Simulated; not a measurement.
# GeBaAg2S4, B3LYP: a self-consistent calculation at fixed positions

Program: an electronic-structure code (development build), plane waves with its own PAW datasets. The cell is a known structure type with other elements put in, at an estimated volume. It was generated, and needn't be a real material.

## Input

Lengths are in Å, energies in eV and positions fractional. Keys for the starting density, mixing and convergence are left out.

```yaml
crystal:
  lattice:
    - [-3.385171, 3.483494, 3.958319]
    - [3.385171, -3.483494, 3.958319]
    - [3.385171, 3.483494, -3.958319]
  atoms:
    - { symbol: Ge, position: [0.5, 0.5, 0.0] }
    - { symbol: Ba, position: [0.0, 0.0, 0.0] }
    - { symbol: Ag, position: [0.7092, 0.2092, 0.5] }
    - { symbol: Ag, position: [0.2908, 0.7908, 0.5] }
    - { symbol: S, position: [0.85125, 0.85325, 0.384] }
    - { symbol: S, position: [0.46925, 0.46725, 0.616] }
    - { symbol: S, position: [0.14875, 0.53275, 0.002] }
    - { symbol: S, position: [0.53075, 0.14675, 0.998] }
kpoints:
  mp_grid: { grid: [2, 2, 2], shift: [0, 0, 0] }
magnetization:
  spin_polarized: false
scf:
  occupations: { method: fermi_dirac, width: 0.0272 }
hamiltonian:
  pseudopotentials: { kind: paw }
  xc: b3lyp
basis:
  ecutwfc: 420
```

## Result

The hybrid ran on the mesh above. Its free energy and density were then corrected to a 4×4×4 mesh, by adding the change that a BLYP run showed between the two meshes.

- Free energy: -29111.8756 eV per cell, -3638.9845 eV per atom (its zero depends on the PAW datasets)
- Valence electrons: 86
- k-points at the start of the run: 5
- Spin: not polarised

Electrons near each atom are the smooth valence density's integral over a sphere (radii in Å: Ge 1.40, Ba 1.40, Ag 1.40, S 1.32). The spheres may overlap, only waves up to 11 Å⁻¹ are summed, and the values aren't ionic charges.

| Atom | Electrons |
|---|---|
| Ge 1 | 13.22 |
| Ba 2 | 7.33 |
| Ag 3 | 18.06 |
| Ag 4 | 18.06 |
| S 5 | 5.42 |
| S 6 | 5.42 |
| S 7 | 5.42 |
| S 8 | 5.42 |

Long-wave Fourier components of the smooth valence density, as the integral over the cell of the density times exp(-iG·r), in electrons:

| h k l | d, Å | Re | Im |
|---|---|---|---|
| 0 1 -1 | 5.230 | -17.3 | 0.00 |
| 1 0 0 | 5.230 | -17.3 | 0.00 |
| 1 0 -1 | 5.145 | -0.53 | 0.00 |
| 0 1 0 | 5.145 | -0.53 | 0.00 |
| 0 0 1 | 4.855 | -11.9 | 0.00 |
| 1 -1 0 | 4.855 | -11.9 | 0.00 |
| 1 1 -1 | 3.958 | -16.3 | 0.00 |
| 1 -1 1 | 3.483 | 32.7 | 0.00 |
| 1 -1 -1 | 3.385 | 32.1 | 0.00 |
| 1 1 -2 | 3.068 | 35.0 | 8.75 |
| 0 2 -1 | 3.068 | 35.0 | -8.75 |
| 1 1 0 | 3.068 | 35.0 | 8.75 |
| 2 0 -1 | 3.068 | 35.0 | -8.75 |
| 0 1 -2 | 2.885 | 1.45 | -5.44 |

This state isn't known to be the ground state.
